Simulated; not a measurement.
# Ca2TiO3, a composed functional: a self-consistent calculation at fixed positions

Program: an electronic-structure code (development build), plane waves with its own PAW datasets. The cell is a known structure type with other elements put in, at an estimated volume. It was generated, and needn't be a real material.

## Input

Lengths are in Å, energies in eV and positions fractional. Keys for the starting density, mixing and convergence are left out.

```yaml
crystal:
  lattice:
    - [0.0, 0.0, 3.25124905]
    - [0.0, -3.77001208, 0.0]
    - [6.10494561, 1.88500604, -1.62562453]
  atoms:
    - { symbol: Ca, position: [0.65, 0.15, 0.3] }
    - { symbol: Ca, position: [0.35, 0.85, 0.7] }
    - { symbol: Ti, position: [0.0, 0.5, 0.0] }
    - { symbol: O, position: [0.84, 0.34, 0.68] }
    - { symbol: O, position: [0.16, 0.66, 0.32] }
    - { symbol: O, position: [0.0, 0.0, 0.0] }
kpoints:
  mp_grid: { grid: [6, 5, 3], shift: [0.0, 0.0, 0.0] }
magnetization:
  spin_polarized: false
scf:
  occupations: { method: fermi_dirac }
  lower_state_search: "off"
hamiltonian:
  pseudopotentials: { kind: paw }
  xc:
    exchange: { pbe: { weight: 1.0, kappa: 1.256, mu: 0.1936 } }
    correlation: lda
basis:
  ecutwfc: 420
```

## Result

- Free energy: -7916.8698 eV per cell, -1319.4783 eV per atom (its zero depends on the PAW datasets)
- Energy extrapolated to zero smearing: -7916.8479 eV per cell
- Valence electrons: 50
- k-points at the start of the run: 46
- Spin: not polarised

Electrons near each atom are the smooth valence density's integral over a sphere (radii in Å: Ca 1.40, Ti 1.40, O 0.95). The spheres may overlap, only waves up to 11 Å⁻¹ are summed, and the values aren't ionic charges.

| Atom | Electrons |
|---|---|
| Ca 1 | 8.66 |
| Ca 2 | 8.66 |
| Ti 3 | 12.02 |
| O 4 | 5.76 |
| O 5 | 5.76 |
| O 6 | 5.87 |

Long-wave Fourier components of the smooth valence density, as its integral over the cell times exp(-iG·r), in electrons:

| h k l | d, Å | Re | Im |
|---|---|---|---|
| 0 0 1 | 6.105 | 6.09 | 0.00 |
| 0 1 0 | 3.602 | -1.15 | 0.00 |
| 0 1 -1 | 3.602 | -1.15 | 0.00 |
| 1 0 0 | 3.142 | 10.2 | 0.00 |
| 1 0 -1 | 3.142 | 10.2 | 0.00 |
| 0 0 2 | 3.053 | -3.09 | 0.00 |
| 0 1 1 | 2.766 | -4.04 | 0.00 |
| 0 1 -2 | 2.766 | -4.04 | 0.00 |
| 1 0 -2 | 2.540 | 11.5 | 0.00 |
| 1 0 1 | 2.540 | 11.5 | 0.00 |
| 1 1 -1 | 2.462 | -19.5 | 0.00 |
| 1 -1 0 | 2.462 | -19.5 | 0.00 |
| 1 1 0 | 2.283 | 3.86 | 0.00 |
| 1 1 -2 | 2.283 | 3.86 | 0.00 |

This state isn't known to be the ground state.
